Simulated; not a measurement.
# C4Au2Rb2Na4, r2SCAN: a self-consistent calculation at fixed positions

Program: an electronic-structure code (development build), plane waves with its own PAW datasets. The cell is a known structure type with other elements put in, at an estimated volume. It was generated, and needn't be a real material.

## Input

Lengths are in Å, energies in eV and positions fractional. Keys for the starting density, mixing and convergence are left out.

```yaml
crystal:
  lattice:
    - [10.31219, 0.0, 0.0]
    - [0.0, 5.50198, 0.0]
    - [0.0, 0.0, 4.021915]
  atoms:
    - { symbol: C, position: [0.1442, 0.753, 0.0] }
    - { symbol: C, position: [0.8558, 0.247, 0.0] }
    - { symbol: C, position: [0.6442, 0.747, 0.5] }
    - { symbol: C, position: [0.3558, 0.253, 0.5] }
    - { symbol: Au, position: [0.0, 0.0, 0.0] }
    - { symbol: Au, position: [0.5, 0.5, 0.5] }
    - { symbol: Rb, position: [0.0, 0.5, 0.5] }
    - { symbol: Rb, position: [0.5, 0.0, 0.0] }
    - { symbol: Na, position: [0.2648, 0.3996, 0.0] }
    - { symbol: Na, position: [0.7352, 0.6004, 0.0] }
    - { symbol: Na, position: [0.7648, 0.1004, 0.5] }
    - { symbol: Na, position: [0.2352, 0.8996, 0.5] }
kpoints:
  mp_grid: { grid: [2, 3, 5], shift: [0.0, 0.5, 0.5] }
magnetization:
  spin_polarized: false
scf:
  occupations: { method: fermi_dirac }
  lower_state_search: "off"
hamiltonian:
  pseudopotentials: { kind: paw }
  xc: r2scan
basis:
  ecutwfc: 500
```

## Result

- Free energy: -39831.1953 eV per cell, -3319.2663 eV per atom (its zero depends on the PAW datasets)
- Energy extrapolated to zero smearing: -39831.1479 eV per cell
- Valence electrons: 108
- k-points at the start of the run: 12
- Spin: not polarised

Electrons near each atom are the smooth valence density's integral over a sphere (radii in Å: C 1.06, Au 1.40, Rb 1.40, Na 1.40). The spheres may overlap, only waves up to 11 Å⁻¹ are summed, and the values aren't ionic charges.

| Atom | Electrons |
|---|---|
| C 1 | 3.53 |
| C 2 | 3.53 |
| C 3 | 3.53 |
| C 4 | 3.53 |
| Au 5 | 18.13 |
| Au 6 | 18.13 |
| Rb 7 | 7.56 |
| Rb 8 | 7.56 |
| Na 9 | 8.52 |
| Na 10 | 8.52 |
| Na 11 | 8.52 |
| Na 12 | 8.52 |

Long-wave Fourier components of the smooth valence density, as its integral over the cell times exp(-iG·r), in electrons:

| h k l | d, Å | Re | Im |
|---|---|---|---|
| 2 0 0 | 5.156 | 10.9 | 0.00 |
| 1 1 0 | 4.854 | 20.9 | 0.00 |
| 1 -1 0 | 4.854 | 20.9 | 0.00 |
| 2 1 0 | 3.762 | 14.6 | 0.00 |
| 2 -1 0 | 3.762 | -14.6 | 0.00 |
| 1 0 1 | 3.747 | 21.4 | 0.00 |
| 1 0 -1 | 3.747 | 21.4 | 0.00 |
| 0 1 1 | 3.247 | 11.8 | 0.00 |
| 0 1 -1 | 3.247 | 11.8 | 0.00 |
| 1 1 1 | 3.097 | -8.09 | 0.00 |
| 1 1 -1 | 3.097 | -8.09 | 0.00 |
| 1 -1 1 | 3.097 | 8.09 | 0.00 |
| 1 -1 -1 | 3.097 | 8.09 | 0.00 |
| 3 1 0 | 2.915 | 8.66 | 0.00 |

This state isn't known to be the ground state.
